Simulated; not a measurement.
# Pb2Cu4Hf2Se8, PBE: a self-consistent calculation at fixed positions

Program: an electronic-structure code (development build), plane waves with its own PAW datasets. The cell is a known structure type with other elements put in, then strained and with its atoms displaced. It was generated, and needn't be a real material.

## Input

Lengths are in Å, energies in eV and positions fractional. Keys for the starting density, mixing and convergence are left out.

```yaml
crystal:
  lattice:
    - [-0.05894, 7.868199, -0.184347]
    - [7.559783, -3.989575, 0.20873]
    - [2.060797, 0.127474, -6.136958]
  atoms:
    - { symbol: Pb, position: [0.630425, 0.015949, 0.749591] }
    - { symbol: Pb, position: [0.380058, 0.998257, 0.248569] }
    - { symbol: Cu, position: [0.632713, 0.505853, 0.749237] }
    - { symbol: Cu, position: [0.136591, 0.515929, 0.729694] }
    - { symbol: Cu, position: [0.374677, 0.503647, 0.222816] }
    - { symbol: Cu, position: [0.877588, 0.491616, 0.274857] }
    - { symbol: Hf, position: [0.122135, 0.996368, 0.736465] }
    - { symbol: Hf, position: [0.870047, 0.998013, 0.249889] }
    - { symbol: Se, position: [0.203023, 0.184388, 0.004067] }
    - { symbol: Se, position: [0.993818, 0.787536, 0.50603] }
    - { symbol: Se, position: [0.775868, 0.795208, 0.007862] }
    - { symbol: Se, position: [0.996579, 0.205944, 0.481517] }
    - { symbol: Se, position: [0.448676, 0.213154, 0.534153] }
    - { symbol: Se, position: [0.237961, 0.778543, 0.97027] }
    - { symbol: Se, position: [0.547496, 0.768156, 0.487527] }
    - { symbol: Se, position: [0.767112, 0.215743, 0.047915] }
kpoints:
  mp_grid: { grid: [3, 3, 3], shift: [0.5, 0.0, 0.0] }
magnetization:
  spin_polarized: false
scf:
  occupations: { method: fermi_dirac }
  lower_state_search: "off"
hamiltonian:
  pseudopotentials: { kind: paw }
  xc: pbe
basis:
  ecutwfc: 420
```

## Result

- Free energy: -125510.9981 eV per cell, -7844.4374 eV per atom (its zero depends on the PAW datasets)
- Energy extrapolated to zero smearing: -125510.9577 eV per cell
- Valence electrons: 284
- k-points at the start of the run: 14
- Spin: not polarised

Electrons near each atom are the smooth valence density's integral over a sphere (radii in Å: Pb 1.40, Cu 1.40, Hf 1.40, Se 1.40). The spheres may overlap, only waves up to 11 Å⁻¹ are summed, and the values aren't ionic charges.

| Atom | Electrons |
|---|---|
| Pb 1 | 12.04 |
| Pb 2 | 12.04 |
| Cu 3 | 17.92 |
| Cu 4 | 17.90 |
| Cu 5 | 17.90 |
| Cu 6 | 17.91 |
| Hf 7 | 24.24 |
| Hf 8 | 24.35 |
| Se 9 | 15.24 |
| Se 10 | 15.20 |
| Se 11 | 15.18 |
| Se 12 | 15.20 |
| Se 13 | 15.18 |
| Se 14 | 15.08 |
| Se 15 | 15.09 |
| Se 16 | 15.15 |

Long-wave Fourier components of the smooth valence density, as its integral over the cell times exp(-iG·r), in electrons:

| h k l | d, Å | Re | Im |
|---|---|---|---|
| 0 1 0 | 7.173 | 28.8 | 2.93 |
| 1 -1 0 | 6.979 | 26.2 | 1.68 |
| 1 0 0 | 6.813 | 26.8 | 1.79 |
| 0 0 1 | 6.163 | -4.37 | -1.63 |
| 0 1 1 | 5.591 | -3.00 | -0.68 |
| 1 0 1 | 5.059 | 24.7 | -4.46 |
| 1 -1 -1 | 4.886 | -31.5 | 3.45 |
| 1 -1 1 | 4.392 | 21.2 | 5.15 |
| 1 0 -1 | 4.201 | -22.8 | 0.97 |
| 1 -2 0 | 4.138 | 19.2 | -4.46 |
| 0 1 -1 | 4.099 | 8.87 | 1.07 |
| 1 1 0 | 4.035 | 16.4 | -0.85 |
| 2 -1 0 | 3.931 | -9.77 | 1.28 |
| 1 1 1 | 3.917 | 20.9 | 1.95 |

This state isn't known to be the ground state.
